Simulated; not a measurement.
# K2Ho2S4, PBE +U: a self-consistent calculation at fixed positions

Program: an electronic-structure code (development build), plane waves with its own PAW datasets. The cell is strained, with displaced atoms. It was generated, and needn't be a real material.

## Input

Lengths are in Å, energies in eV and positions fractional. Keys for the starting density, mixing and convergence are left out.

```yaml
crystal:
  lattice:
    - [5.92236, 3.4978, 0.034881]
    - [-1.978998, 3.50625, 0.016888]
    - [-1.960197, 1.21507, 7.253052]
  atoms:
    - { symbol: K, position: [0.967326, 0.004767, 0.982615], spin: 0.0 }
    - { symbol: K, position: [0.502243, 0.507232, 0.012149], spin: 0.0 }
    - { symbol: Ho, position: [0.236461, 0.236881, 0.513403], spin: 4.0 }
    - { symbol: Ho, position: [0.726848, 0.763947, 0.508662], spin: -4.0 }
    - { symbol: S, position: [0.085482, 0.660627, 0.698512], spin: 0.0 }
    - { symbol: S, position: [0.585873, 0.156231, 0.675726], spin: 0.0 }
    - { symbol: S, position: [0.379763, 0.839872, 0.325444], spin: 0.0 }
    - { symbol: S, position: [0.871221, 0.363848, 0.29608], spin: 0.0 }
kpoints:
  mp_grid: { grid: [3, 5, 3], shift: [0.5, 0.5, 0.5] }
magnetization:
  spin_polarized: true
scf:
  occupations: { method: methfessel_paxton, width: 0.0133 }
hamiltonian:
  pseudopotentials: { kind: paw }
  xc: pbe
  hubbard:
    projectors: all-electron-ortho-atomic
    sites: [{ species: Ho, l: f, u_eff: 4.61 }]
basis:
  ecutwfc: 420
```

## Result

- Free energy: -29335.5998 eV per cell, -3666.9500 eV per atom (its zero depends on the PAW datasets)
- Energy extrapolated to zero smearing: -29335.5998 eV per cell
- Valence electrons: 84
- k-points at the start of the run: 23
- Spin: collinear
- Total spin moment of the cell: about 0.0 μB

Electrons near each atom are the smooth valence density's integral over a sphere (radii in Å: K 1.40, Ho 1.40, S 1.32). The spheres may overlap, only waves up to 11 Å⁻¹ are summed, and the values aren't ionic charges. The spin moments are the program's own, from other spheres that don't overlap.

| Atom | Electrons | Spin moment, μB |
|---|---|---|
| K 1 | 7.86 | 0.00 |
| K 2 | 7.85 | 0.00 |
| Ho 3 | 18.84 | 3.94 |
| Ho 4 | 18.87 | -3.95 |
| S 5 | 5.45 | 0.00 |
| S 6 | 5.54 | 0.00 |
| S 7 | 5.46 | 0.00 |
| S 8 | 5.38 | 0.00 |

Long-wave Fourier components of the smooth valence density, as the integral over the cell of the density times exp(-iG·r), in electrons:

| h k l | d, Å | Re | Im |
|---|---|---|---|
| 0 0 1 | 7.250 | -30.3 | 2.78 |
| 1 0 0 | 6.803 | -1.43 | 1.78 |
| 1 0 -1 | 5.369 | 1.18 | 0.35 |
| 1 0 1 | 4.634 | 2.87 | 3.08 |
| 0 1 1 | 3.887 | -2.84 | 1.69 |
| 0 1 0 | 3.870 | 2.28 | 0.51 |
| 0 0 2 | 3.625 | 31.2 | -3.95 |
| 1 1 0 | 3.453 | -17.0 | -2.54 |
| 1 0 -2 | 3.413 | -1.93 | -1.05 |
| 1 -1 -1 | 3.403 | -16.0 | -3.89 |
| 2 0 0 | 3.401 | -14.1 | -3.74 |
| 1 1 1 | 3.347 | 27.4 | 0.89 |
| 1 -1 0 | 3.282 | 27.0 | 2.93 |
| 2 0 -1 | 3.269 | 25.7 | 7.34 |

This state isn't known to be the ground state. An open f shell has many self-consistent states, and a run often ends in a higher one.
